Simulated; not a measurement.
# S8La4Cd2, LDA: a self-consistent calculation at fixed positions

Program: an electronic-structure code (development build), plane waves with its own PAW datasets. The cell is a known structure type with other elements put in, then strained and with its atoms displaced. It was generated, and needn't be a real material.

## Input

Lengths are in Å, energies in eV and positions fractional. Keys for the starting density, mixing and convergence are left out.

```yaml
crystal:
  lattice:
    - [0.192022, 5.760967, 5.928939]
    - [6.239004, 0.143451, 5.977511]
    - [6.077213, 5.647747, 0.305242]
  atoms:
    - { symbol: S, position: [0.365281, 0.382111, 0.378716] }
    - { symbol: S, position: [0.369671, 0.884992, 0.876918] }
    - { symbol: S, position: [0.368494, 0.379636, 0.884098] }
    - { symbol: S, position: [0.857085, 0.388276, 0.869065] }
    - { symbol: S, position: [0.859937, 0.396326, 0.380757] }
    - { symbol: S, position: [0.860733, 0.880096, 0.866294] }
    - { symbol: S, position: [0.407529, 0.877126, 0.354207] }
    - { symbol: S, position: [0.86616, 0.867644, 0.392194] }
    - { symbol: La, position: [0.627927, 0.603397, 0.664221] }
    - { symbol: La, position: [0.1044, 0.626794, 0.625713] }
    - { symbol: La, position: [0.639967, 0.610298, 0.136571] }
    - { symbol: La, position: [0.609172, 0.138535, 0.620854] }
    - { symbol: Cd, position: [0.010689, 0.995388, 0.006952] }
    - { symbol: Cd, position: [0.246874, 0.248471, 0.261195] }
kpoints:
  mp_grid: { grid: [3, 3, 3], shift: [0.0, 0.5, 0.0] }
magnetization:
  spin_polarized: false
scf:
  occupations: { method: fermi_dirac }
  lower_state_search: "off"
hamiltonian:
  pseudopotentials: { kind: paw }
  xc: lda
basis:
  ecutwfc: 420
```

## Result

- Free energy: -47517.4311 eV per cell, -3394.1022 eV per atom (its zero depends on the PAW datasets)
- Energy extrapolated to zero smearing: -47517.4294 eV per cell
- Valence electrons: 132
- k-points at the start of the run: 14
- Spin: not polarised

Electrons near each atom are the smooth valence density's integral over a sphere (radii in Å: S 1.32, La 1.40, Cd 1.40). The spheres may overlap, only waves up to 11 Å⁻¹ are summed, and the values aren't ionic charges.

| Atom | Electrons |
|---|---|
| S 1 | 5.34 |
| S 2 | 5.35 |
| S 3 | 5.34 |
| S 4 | 5.48 |
| S 5 | 5.37 |
| S 6 | 5.29 |
| S 7 | 5.25 |
| S 8 | 5.38 |
| La 9 | 8.30 |
| La 10 | 8.19 |
| La 11 | 8.23 |
| La 12 | 8.19 |
| Cd 13 | 18.69 |
| Cd 14 | 18.73 |

Long-wave Fourier components of the smooth valence density, as its integral over the cell times exp(-iG·r), in electrons:

| h k l | d, Å | Re | Im |
|---|---|---|---|
| 1 1 1 | 6.968 | 8.29 | 3.64 |
| 0 1 0 | 6.733 | 3.67 | -6.40 |
| 1 0 0 | 6.684 | 5.59 | -4.88 |
| 0 0 1 | 6.501 | 5.67 | -5.87 |
| 0 1 1 | 6.054 | 0.40 | 0.81 |
| 1 1 0 | 5.789 | -2.39 | -1.13 |
| 1 0 1 | 5.628 | -2.07 | -0.99 |
| 1 2 1 | 4.314 | 31.9 | -1.43 |
| 1 1 2 | 4.129 | 31.8 | 0.78 |
| 2 1 1 | 4.129 | 31.3 | -4.80 |
| 1 -1 0 | 4.116 | 31.7 | -5.59 |
| 1 0 -1 | 4.065 | 31.0 | -0.13 |
| 0 1 -1 | 3.948 | 30.7 | 3.55 |
| 1 2 2 | 3.692 | 19.9 | -25.9 |

This state isn't known to be the ground state.
